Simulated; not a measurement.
# Ni2In8Bi2, a composed functional: a self-consistent calculation at fixed positions

Program: an electronic-structure code (development build), plane waves with its own PAW datasets. The cell is a known structure type with other elements put in, at an estimated volume. It was generated, and needn't be a real material.

## Input

Lengths are in Å, energies in eV and positions fractional. Keys for the starting density, mixing and convergence are left out.

```yaml
crystal:
  lattice:
    - [4.515424, 0.0, 0.0]
    - [2.257712, -8.489633, 0.0]
    - [0.0, 0.0, -7.483641]
  atoms:
    - { symbol: Ni, position: [0.776, 0.448, 0.75] }
    - { symbol: Ni, position: [0.224, 0.552, 0.25] }
    - { symbol: In, position: [0.927, 0.146, 0.75] }
    - { symbol: In, position: [0.073, 0.854, 0.25] }
    - { symbol: In, position: [0.5, 0.0, 0.0] }
    - { symbol: In, position: [0.5, 0.0, 0.5] }
    - { symbol: Bi, position: [0.118, 0.764, 0.75] }
    - { symbol: Bi, position: [0.882, 0.236, 0.25] }
    - { symbol: In, position: [0.3154, 0.3692, 0.953] }
    - { symbol: In, position: [0.6846, 0.6308, 0.453] }
    - { symbol: In, position: [0.6846, 0.6308, 0.047] }
    - { symbol: In, position: [0.3154, 0.3692, 0.547] }
kpoints:
  mp_grid: { grid: [4, 2, 3], shift: [0.5, 0.5, 0.5] }
magnetization:
  spin_polarized: false
scf:
  occupations: { method: fermi_dirac }
  lower_state_search: "off"
hamiltonian:
  pseudopotentials: { kind: paw }
  xc: { exchange: b88, correlation: vwn5 }
basis:
  ecutwfc: 420
```

## Result

- Free energy: -82225.2676 eV per cell, -6852.1056 eV per atom (its zero depends on the PAW datasets)
- Energy extrapolated to zero smearing: -82225.1527 eV per cell
- Valence electrons: 170
- k-points at the start of the run: 8
- Spin: not polarised

Electrons near each atom are the smooth valence density's integral over a sphere (radii in Å: Ni 1.38, In 1.40, Bi 1.40). The spheres may overlap, only waves up to 11 Å⁻¹ are summed, and the values aren't ionic charges.

| Atom | Electrons |
|---|---|
| Ni 1 | 17.55 |
| Ni 2 | 17.55 |
| In 3 | 11.52 |
| In 4 | 11.52 |
| In 5 | 11.47 |
| In 6 | 11.47 |
| Bi 7 | 12.80 |
| Bi 8 | 12.80 |
| In 9 | 11.49 |
| In 10 | 11.49 |
| In 11 | 11.49 |
| In 12 | 11.49 |

Long-wave Fourier components of the smooth valence density, as its integral over the cell times exp(-iG·r), in electrons:

| h k l | d, Å | Re | Im |
|---|---|---|---|
| 0 1 0 | 8.490 | -24.5 | 0.00 |
| 0 1 1 | 5.614 | 12.8 | 0.00 |
| 0 1 -1 | 5.614 | -12.8 | 0.00 |
| 1 0 0 | 4.364 | 3.36 | 0.00 |
| 1 1 0 | 4.364 | 3.35 | 0.00 |
| 0 2 0 | 4.245 | 15.3 | 0.00 |
| 1 0 1 | 3.770 | -14.9 | 0.00 |
| 1 0 -1 | 3.770 | 14.9 | 0.00 |
| 1 1 1 | 3.770 | 14.9 | 0.00 |
| 1 1 -1 | 3.770 | -14.9 | 0.00 |
| 0 0 2 | 3.742 | -19.6 | 0.00 |
| 0 2 1 | 3.692 | -14.7 | 0.00 |
| 0 2 -1 | 3.692 | 14.7 | 0.00 |
| 1 2 0 | 3.530 | -6.46 | 0.00 |

This state isn't known to be the ground state.
